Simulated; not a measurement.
# Si4Ta4Ir4, r2SCAN: a self-consistent calculation at fixed positions

Program: an electronic-structure code (development build), plane waves with its own PAW datasets. The cell is disordered. It was generated, and needn't be a real material.

## Input

Lengths are in Å, energies in eV and positions fractional. Keys for the starting density, mixing and convergence are left out.

```yaml
crystal:
  lattice:
    - [5.556386, -0.432809, -0.147362]
    - [-0.380358, 6.857942, -0.985161]
    - [0.441769, 0.112326, 4.858682]
  atoms:
    - { symbol: Si, position: [0.984123, 0.012432, 0.4415] }
    - { symbol: Si, position: [0.05041, 0.631071, 0.81122] }
    - { symbol: Si, position: [0.575984, 0.584488, 0.503103] }
    - { symbol: Si, position: [0.234188, 0.86462, 0.185835] }
    - { symbol: Ta, position: [0.375946, 0.309393, 0.208851] }
    - { symbol: Ta, position: [0.719381, 0.754098, 0.102765] }
    - { symbol: Ta, position: [0.822324, 0.338583, 0.594199] }
    - { symbol: Ta, position: [0.852752, 0.153634, 0.048404] }
    - { symbol: Ir, position: [0.402208, 0.821215, 0.762983] }
    - { symbol: Ir, position: [0.059612, 0.564149, 0.262041] }
    - { symbol: Ir, position: [0.538139, 0.03339, 0.432339] }
    - { symbol: Ir, position: [0.239722, 0.227268, 0.710436] }
kpoints:
  mp_grid: { grid: [3, 3, 4], shift: [0.0, 0.0, 0.0] }
magnetization:
  spin_polarized: false
scf:
  occupations: { method: fermi_dirac, width: 0.0202 }
  lower_state_search: "off"
hamiltonian:
  pseudopotentials: { kind: paw }
  xc: r2scan
basis:
  ecutwfc: 500
```

## Result

- Free energy: -90123.1771 eV per cell, -7510.2648 eV per atom (its zero depends on the PAW datasets)
- Energy extrapolated to zero smearing: -90123.1692 eV per cell
- Valence electrons: 136
- k-points at the start of the run: 19
- Spin: not polarised

Electrons near each atom are the smooth valence density's integral over a sphere (radii in Å: Si 1.40, Ta 1.40, Ir 1.40). The spheres may overlap, only waves up to 11 Å⁻¹ are summed, and the values aren't ionic charges.

| Atom | Electrons |
|---|---|
| Si 1 | 4.30 |
| Si 2 | 4.30 |
| Si 3 | 4.10 |
| Si 4 | 4.73 |
| Ta 5 | 11.43 |
| Ta 6 | 11.56 |
| Ta 7 | 11.77 |
| Ta 8 | 11.46 |
| Ir 9 | 16.75 |
| Ir 10 | 16.48 |
| Ir 11 | 16.85 |
| Ir 12 | 16.46 |

Long-wave Fourier components of the smooth valence density, as the integral over the cell of the density times exp(-iG·r), in electrons:

| h k l | d, Å | Re | Im |
|---|---|---|---|
| 0 1 0 | 6.835 | 6.60 | -10.5 |
| 1 0 0 | 5.524 | -6.70 | -5.92 |
| 0 0 1 | 4.837 | -7.14 | -6.03 |
| 1 -1 0 | 4.575 | -18.6 | 9.47 |
| 0 1 -1 | 4.186 | -6.37 | 1.55 |
| 1 1 0 | 4.062 | -25.2 | -2.99 |
| 0 1 1 | 3.747 | 1.40 | 19.0 |
| 1 0 1 | 3.727 | 19.7 | -4.15 |
| 1 0 -1 | 3.557 | -2.96 | 10.5 |
| 1 -1 1 | 3.537 | 11.1 | 8.97 |
| 0 2 0 | 3.417 | -17.1 | -3.42 |
| 1 1 -1 | 3.166 | -21.3 | -6.40 |
| 1 -1 -1 | 3.145 | 18.6 | 5.19 |
| 1 -2 0 | 3.078 | 1.04 | 20.3 |

This state isn't known to be the ground state.
